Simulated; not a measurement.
# YRu2GeSi, r2SCAN with spin-orbit coupling: a self-consistent calculation at fixed positions

Program: an electronic-structure code (development build), plane waves with its own PAW datasets. The cell is a crystal's, with a point defect. It was generated, and needn't be a real material.

## Input

Lengths are in Å, energies in eV and positions fractional. Keys for the starting density, mixing and convergence are left out.

```yaml
crystal:
  lattice:
    - [0.00944, 4.19912, -0.018732]
    - [4.259698, 0.00944, -0.012985]
    - [2.149685, 2.126086, -4.950563]
  atoms:
    - { symbol: "Y", position: [0.995488, 0.960938, 0.011569] }
    - { symbol: Ru, position: [0.733683, 0.24915, 0.490955], spin: 2, spin_axis: [0.37058, 0.36652, -0.85343] }
    - { symbol: Ru, position: [0.269096, 0.770946, 0.485666], spin: 2, spin_axis: [0.37058, 0.36652, -0.85343] }
    - { symbol: Ge, position: [0.375777, 0.368611, 0.251763] }
    - { symbol: Si, position: [0.62993, 0.626027, 0.731532] }
kpoints:
  mp_grid: { grid: [5, 5, 4], shift: [0.5, 0.0, 0.0] }
magnetization:
  noncollinear: true
  spin_orbit: true
scf:
  occupations: { method: fermi_dirac }
hamiltonian:
  pseudopotentials: { kind: paw_fr }
  xc: r2scan
basis:
  ecutwfc: 500
```

## Result

- Free energy: -20566.4153 eV per cell, -4113.2831 eV per atom (its zero depends on the PAW datasets)
- Energy extrapolated to zero smearing: -20566.3695 eV per cell
- Valence electrons: 61
- k-points at the start of the run: 100
- Spin: spinor wavefunctions, with every site's spin moment under 0.01 μB

Electrons near each atom are the smooth valence density's integral over a sphere (radii in Å: Y 1.40, Ru 1.40, Ge 1.40, Si 1.40). The spheres may overlap, only waves up to 11 Å⁻¹ are summed, and the values aren't ionic charges.

| Atom | Electrons |
|---|---|
| Y 1 | 8.75 |
| Ru 2 | 15.42 |
| Ru 3 | 15.42 |
| Ge 4 | 13.61 |
| Si 5 | 3.80 |

Long-wave Fourier components of the smooth valence density, as its integral over the cell times exp(-iG·r), in electrons:

| h k l | d, Å | Re | Im |
|---|---|---|---|
| 0 0 1 | 4.934 | -18.9 | -12.0 |
| 0 1 1 | 3.920 | -3.80 | 7.25 |
| 0 1 0 | 3.902 | -0.66 | -5.18 |
| 1 0 1 | 3.876 | 0.06 | 6.29 |
| 1 0 0 | 3.852 | -5.03 | -6.14 |
| 1 1 1 | 2.997 | -3.29 | 1.35 |
| 1 -1 0 | 2.984 | -3.51 | -2.65 |
| 0 1 2 | 2.611 | 11.7 | 6.57 |
| 1 0 2 | 2.601 | 9.98 | 5.09 |
| 0 1 -1 | 2.596 | 9.78 | -4.03 |
| 1 0 -1 | 2.579 | 13.1 | -5.60 |
| 1 1 2 | 2.574 | 20.5 | -6.45 |
| 1 -1 1 | 2.556 | 19.7 | -7.28 |
| 1 -1 -1 | 2.551 | 20.7 | 7.27 |

This state isn't known to be the ground state.
